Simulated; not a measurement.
# SnS4Ag2Hg, PBE: a self-consistent calculation at fixed positions

Program: an electronic-structure code (development build), plane waves with its own PAW datasets. The cell is a known structure type with other elements put in, then strained and with its atoms displaced. It was generated, and needn't be a real material.

## Input

Lengths are in Å, energies in eV and positions fractional. Keys for the starting density, mixing and convergence are left out.

```yaml
crystal:
  lattice:
    - [0.108218, 6.183254, -0.01727]
    - [6.104112, 0.108218, 0.0495]
    - [3.057683, 3.162651, -5.455799]
  atoms:
    - { symbol: Sn, position: [0.47594, 0.504595, 0.012612] }
    - { symbol: S, position: [0.388895, 0.366761, 0.736181] }
    - { symbol: S, position: [0.58813, 0.131928, 0.22575] }
    - { symbol: S, position: [0.863956, 0.895433, 0.770452] }
    - { symbol: S, position: [0.165771, 0.611083, 0.259994] }
    - { symbol: Ag, position: [0.759522, 0.232815, 0.53399] }
    - { symbol: Ag, position: [0.222216, 0.735193, 0.518693] }
    - { symbol: Hg, position: [0.016667, 0.98506, 0.026415] }
kpoints:
  mp_grid: { grid: [4, 4, 4], shift: [0.0, 0.0, 0.5] }
magnetization:
  spin_polarized: false
scf:
  occupations: { method: cold, width: 0.0328 }
  lower_state_search: "off"
hamiltonian:
  pseudopotentials: { kind: paw }
  xc: pbe
basis:
  ecutwfc: 420
```

## Result

- Free energy: -38627.5233 eV per cell, -4828.4404 eV per atom (its zero depends on the PAW datasets)
- Energy extrapolated to zero smearing: -38627.5233 eV per cell
- Valence electrons: 96
- k-points at the start of the run: 32
- Spin: not polarised

Electrons near each atom are the smooth valence density's integral over a sphere (radii in Å: Sn 1.40, S 1.32, Ag 1.40, Hg 1.40). The spheres may overlap, only waves up to 11 Å⁻¹ are summed, and the values aren't ionic charges.

| Atom | Electrons |
|---|---|
| Sn 1 | 12.31 |
| S 2 | 5.27 |
| S 3 | 5.26 |
| S 4 | 5.32 |
| S 5 | 5.49 |
| Ag 6 | 18.11 |
| Ag 7 | 18.05 |
| Hg 8 | 18.50 |

Long-wave Fourier components of the smooth valence density, as its integral over the cell times exp(-iG·r), in electrons:

| h k l | d, Å | Re | Im |
|---|---|---|---|
| 0 0 1 | 5.471 | -3.84 | 1.77 |
| 1 0 1 | 5.396 | -2.51 | -2.27 |
| 0 1 0 | 5.368 | 6.00 | 0.82 |
| 1 0 0 | 5.367 | 7.34 | -4.27 |
| 0 1 1 | 5.290 | 8.60 | 0.85 |
| 1 1 1 | 4.420 | -5.11 | -1.10 |
| 1 -1 0 | 4.267 | -4.94 | 0.54 |
| 1 1 0 | 3.452 | 50.1 | 18.1 |
| 1 1 2 | 3.425 | 48.4 | -21.7 |
| 1 -1 1 | 3.392 | 47.8 | 2.49 |
| 1 -1 -1 | 3.338 | 48.6 | -6.86 |
| 0 1 -1 | 3.155 | 3.51 | 1.90 |
| 1 0 2 | 3.150 | 9.81 | -4.46 |
| 1 0 -1 | 3.133 | 4.27 | -1.36 |

This state isn't known to be the ground state.
